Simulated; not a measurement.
# YGe2Rh2, r2SCAN: a self-consistent calculation at fixed positions

Program: an electronic-structure code (development build), plane waves with its own PAW datasets. The cell is strained, with displaced atoms. It was generated, and needn't be a real material.

## Input

Lengths are in Å, energies in eV and positions fractional. Keys for the starting density, mixing and convergence are left out.

```yaml
crystal:
  lattice:
    - [0.016605, 4.173397, 0.001092]
    - [4.236355, 0.016605, 0.077901]
    - [2.029583, 2.093642, -5.047694]
  atoms:
    - { symbol: "Y", position: [0.972706, 0.032431, 0.004527] }
    - { symbol: Ge, position: [0.396231, 0.402432, 0.232282] }
    - { symbol: Ge, position: [0.636559, 0.608159, 0.779473] }
    - { symbol: Rh, position: [0.757448, 0.25679, 0.48452] }
    - { symbol: Rh, position: [0.246494, 0.755548, 0.520709] }
kpoints:
  mp_grid: { grid: [5, 5, 4], shift: [0.0, 0.5, 0.5] }
magnetization:
  spin_polarized: false
scf:
  occupations: { method: fermi_dirac }
  lower_state_search: "off"
hamiltonian:
  pseudopotentials: { kind: paw }
  xc: r2scan
basis:
  ecutwfc: 500
```

## Result

- Free energy: -25300.3663 eV per cell, -5060.0733 eV per atom (its zero depends on the PAW datasets)
- Energy extrapolated to zero smearing: -25300.3304 eV per cell
- Valence electrons: 73
- k-points at the start of the run: 50
- Spin: not polarised

Electrons near each atom are the smooth valence density's integral over a sphere (radii in Å: Y 1.40, Ge 1.40, Rh 1.40). The spheres may overlap, only waves up to 11 Å⁻¹ are summed, and the values aren't ionic charges.

| Atom | Electrons |
|---|---|
| Y 1 | 8.76 |
| Ge 2 | 13.43 |
| Ge 3 | 13.40 |
| Rh 4 | 16.40 |
| Rh 5 | 16.40 |

Long-wave Fourier components of the smooth valence density, as its integral over the cell times exp(-iG·r), in electrons:

| h k l | d, Å | Re | Im |
|---|---|---|---|
| 0 0 1 | 5.085 | -16.9 | 0.11 |
| 0 1 0 | 3.962 | -11.1 | -0.80 |
| 1 0 0 | 3.861 | -8.44 | 2.80 |
| 1 0 1 | 3.860 | -8.42 | 3.32 |
| 0 1 1 | 3.858 | -12.0 | -0.30 |
| 1 1 1 | 2.984 | 2.85 | -2.21 |
| 1 -1 0 | 2.961 | 2.54 | -0.02 |
| 0 1 -1 | 2.696 | 15.5 | -0.82 |
| 1 0 -1 | 2.631 | 11.6 | 0.20 |
| 1 0 2 | 2.631 | 9.39 | -0.88 |
| 1 1 0 | 2.604 | 26.0 | -1.49 |
| 0 1 2 | 2.599 | 18.7 | -2.53 |
| 1 -1 1 | 2.588 | 27.1 | 1.17 |
| 1 1 2 | 2.544 | 24.2 | -2.32 |

This state isn't known to be the ground state.
